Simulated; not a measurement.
# Cu2Ru2, a composed functional: a self-consistent calculation at fixed positions

Program: an electronic-structure code (development build), plane waves with its own PAW datasets. The cell is a known structure type with other elements put in, at an estimated volume. It was generated, and needn't be a real material.

## Input

Lengths are in Å, energies in eV and positions fractional. Keys for the starting density, mixing and convergence are left out.

```yaml
crystal:
  lattice:
    - [3.824234, 0.0, 0.0]
    - [0.0, 3.824234, 0.0]
    - [0.0, 0.0, 3.613926]
  atoms:
    - { symbol: Cu, position: [0.0, 0.5, 0.5], spin: 1.0 }
    - { symbol: Cu, position: [0.5, 0.0, 0.5], spin: 1.0 }
    - { symbol: Ru, position: [0.0, 0.0, 0.0], spin: 2.0 }
    - { symbol: Ru, position: [0.5, 0.5, 0.0], spin: 2.0 }
kpoints:
  mp_grid: { grid: [5, 5, 5], shift: [0, 0, 0] }
magnetization:
  spin_polarized: true
scf:
  occupations: { method: fermi_dirac }
hamiltonian:
  pseudopotentials: { kind: paw }
  xc: { preset: r2scan0, exx: 0.34 }
basis:
  ecutwfc: 500
```

## Result

- Free energy: -25032.5364 eV per cell, -6258.1341 eV per atom (its zero depends on the PAW datasets)
- Energy extrapolated to zero smearing: -25032.5332 eV per cell
- Valence electrons: 70
- k-points at the start of the run: 18
- Spin: collinear
- Total spin moment of the cell: about 4.5 μB

Electrons near each atom are the smooth valence density's integral over a sphere (radii in Å: Cu 1.40, Ru 1.40). The spheres may overlap, only waves up to 11 Å⁻¹ are summed, and the values aren't ionic charges. The spin moments are the program's own, from other spheres that don't overlap.

| Atom | Electrons | Spin moment, μB |
|---|---|---|
| Cu 1 | 19.01 | 0.07 |
| Cu 2 | 19.01 | 0.07 |
| Ru 3 | 15.16 | 2.23 |
| Ru 4 | 15.16 | 2.23 |

Long-wave Fourier components of the smooth valence density, as its integral over the cell times exp(-iG·r), in electrons:

| h k l | d, Å | Re | Im |
|---|---|---|---|
| 0 0 1 | 3.614 | -9.18 | 0.00 |
| 1 1 0 | 2.704 | -10.6 | 0.00 |
| 1 -1 0 | 2.704 | -10.6 | 0.00 |
| 1 1 1 | 2.165 | 37.3 | 0.00 |
| 1 1 -1 | 2.165 | 37.3 | 0.00 |
| 1 -1 1 | 2.165 | 37.3 | 0.00 |
| 1 -1 -1 | 2.165 | 37.3 | 0.00 |
| 0 2 0 | 1.912 | 32.6 | 0.00 |
| 2 0 0 | 1.912 | 32.6 | 0.00 |
| 0 0 2 | 1.807 | 30.8 | 0.00 |
| 0 2 1 | 1.690 | -11.4 | 0.00 |
| 0 2 -1 | 1.690 | -11.4 | 0.00 |
| 2 0 1 | 1.690 | -11.4 | 0.00 |
| 2 0 -1 | 1.690 | -11.4 | 0.00 |

This state isn't known to be the ground state.
